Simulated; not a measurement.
# SbBa2O6Y, a composed functional: a self-consistent calculation at fixed positions

Program: an electronic-structure code (development build), plane waves with its own PAW datasets. The cell is a known structure type with other elements put in, at an estimated volume. It was generated, and needn't be a real material.

## Input

Lengths are in Å, energies in eV and positions fractional. Keys for the starting density, mixing and convergence are left out.

```yaml
crystal:
  lattice:
    - [0.0, 4.190439, 4.190439]
    - [4.190439, 0.0, 4.190439]
    - [4.190439, 4.190439, 0.0]
  atoms:
    - { symbol: Sb, position: [0.0, 0.0, 0.0] }
    - { symbol: Ba, position: [0.25, 0.25, 0.25] }
    - { symbol: Ba, position: [0.75, 0.75, 0.75] }
    - { symbol: O, position: [0.765, 0.235, 0.235] }
    - { symbol: O, position: [0.235, 0.765, 0.235] }
    - { symbol: O, position: [0.235, 0.765, 0.765] }
    - { symbol: O, position: [0.765, 0.235, 0.765] }
    - { symbol: O, position: [0.235, 0.235, 0.765] }
    - { symbol: O, position: [0.765, 0.765, 0.235] }
    - { symbol: "Y", position: [0.5, 0.5, 0.5] }
kpoints:
  mp_grid: { grid: [4, 4, 4], shift: [0.0, 0.0, 0.0] }
magnetization:
  spin_polarized: false
scf:
  occupations: { method: fermi_dirac, width: 0.0136 }
  lower_state_search: "off"
hamiltonian:
  pseudopotentials: { kind: paw }
  xc: { exchange: { slater: 0.59, rpw86: 0.41 }, correlation: lyp }
basis:
  ecutwfc: 420
```

## Result

- Free energy: -25179.4804 eV per cell, -2517.9480 eV per atom (its zero depends on the PAW datasets)
- Energy extrapolated to zero smearing: -25179.4804 eV per cell
- Valence electrons: 82
- k-points at the start of the run: 8
- Spin: not polarised

Electrons near each atom are the smooth valence density's integral over a sphere (radii in Å: Sb 1.40, Ba 1.40, O 0.95, Y 1.40). The spheres may overlap, only waves up to 11 Å⁻¹ are summed, and the values aren't ionic charges.

| Atom | Electrons |
|---|---|
| Sb 1 | 14.15 |
| Ba 2 | 7.35 |
| Ba 3 | 7.35 |
| O 4 | 5.72 |
| O 5 | 5.72 |
| O 6 | 5.72 |
| O 7 | 5.72 |
| O 8 | 5.72 |
| O 9 | 5.72 |
| Y 10 | 9.20 |

Long-wave Fourier components of the smooth valence density, as its integral over the cell times exp(-iG·r), in electrons:

| h k l | d, Å | Re | Im |
|---|---|---|---|
| 0 0 1 | 4.839 | 6.85 | 0.00 |
| 0 1 0 | 4.839 | 6.85 | 0.00 |
| 1 0 0 | 4.839 | 6.85 | 0.00 |
| 1 1 1 | 4.839 | 6.85 | 0.00 |
| 0 1 1 | 4.190 | 17.7 | 0.00 |
| 1 0 1 | 4.190 | 17.7 | 0.00 |
| 1 1 0 | 4.190 | 17.7 | 0.00 |
| 1 2 1 | 2.963 | 11.8 | 0.00 |
| 2 1 1 | 2.963 | 11.8 | 0.00 |
| 0 1 -1 | 2.963 | 11.8 | 0.00 |
| 1 0 -1 | 2.963 | 11.8 | 0.00 |
| 1 1 2 | 2.963 | 11.8 | 0.00 |
| 1 -1 0 | 2.963 | 11.8 | 0.00 |
| 0 1 2 | 2.527 | 2.57 | 0.00 |

This state isn't known to be the ground state.
